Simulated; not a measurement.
# Ca2Ni2Sn2H2, a composed functional: a self-consistent calculation at fixed positions

Program: an electronic-structure code (development build), plane waves with its own PAW datasets. The cell is a known structure type with other elements put in, at an estimated volume. It was generated, and needn't be a real material.

## Input

Lengths are in Å, energies in eV and positions fractional. Keys for the starting density, mixing and convergence are left out.

```yaml
crystal:
  lattice:
    - [4.221091, 0.0, 0.0]
    - [0.0, 4.221091, 0.0]
    - [0.0, 0.0, 8.189582]
  atoms:
    - { symbol: Ca, position: [0.25, 0.25, 0.15473] }
    - { symbol: Ca, position: [0.75, 0.75, 0.84527] }
    - { symbol: Ni, position: [0.75, 0.25, 0.5] }
    - { symbol: Ni, position: [0.25, 0.75, 0.5] }
    - { symbol: Sn, position: [0.25, 0.25, 0.65441] }
    - { symbol: Sn, position: [0.75, 0.75, 0.34559] }
    - { symbol: H, position: [0.75, 0.25, 0.0] }
    - { symbol: H, position: [0.25, 0.75, 0.0] }
kpoints:
  mp_grid: { grid: [4, 4, 3], shift: [0.5, 0.5, 0.5] }
magnetization:
  spin_polarized: false
scf:
  occupations: { method: fermi_dirac }
  lower_state_search: "off"
hamiltonian:
  pseudopotentials: { kind: paw }
  xc:
    exchange: { pbe: { weight: 1.0, kappa: 0.719, mu: 0.1577 } }
    correlation: pbe
basis:
  ecutwfc: 420
```

## Result

- Free energy: -27201.0793 eV per cell, -3400.1349 eV per atom (its zero depends on the PAW datasets)
- Energy extrapolated to zero smearing: -27201.0300 eV per cell
- Valence electrons: 86
- k-points at the start of the run: 6
- Spin: not polarised

Electrons near each atom are the smooth valence density's integral over a sphere (radii in Å: Ca 1.40, Ni 1.38, Sn 1.40, H 0.66). The spheres may overlap, only waves up to 11 Å⁻¹ are summed, and the values aren't ionic charges.

| Atom | Electrons |
|---|---|
| Ca 1 | 8.38 |
| Ca 2 | 8.38 |
| Ni 3 | 17.81 |
| Ni 4 | 17.81 |
| Sn 5 | 12.54 |
| Sn 6 | 12.54 |
| H 7 | 0.61 |
| H 8 | 0.61 |

Long-wave Fourier components of the smooth valence density, as its integral over the cell times exp(-iG·r), in electrons:

| h k l | d, Å | Re | Im |
|---|---|---|---|
| 0 0 1 | 8.190 | -37.0 | 0.00 |
| 0 0 2 | 4.095 | 20.0 | 0.00 |
| 0 1 1 | 3.752 | 5.05 | 0.00 |
| 0 1 -1 | 3.752 | -5.05 | 0.00 |
| 1 0 1 | 3.752 | 5.05 | 0.00 |
| 1 0 -1 | 3.752 | -5.05 | 0.00 |
| 1 1 0 | 2.985 | 1.37 | 0.00 |
| 1 -1 0 | 2.985 | -1.37 | 0.00 |
| 0 1 2 | 2.939 | -25.1 | 0.00 |
| 0 1 -2 | 2.939 | 25.1 | 0.00 |
| 1 0 2 | 2.939 | -25.1 | 0.00 |
| 1 0 -2 | 2.939 | 25.1 | 0.00 |
| 1 1 1 | 2.804 | -22.2 | 0.00 |
| 1 1 -1 | 2.804 | -22.2 | 0.00 |

This state isn't known to be the ground state.
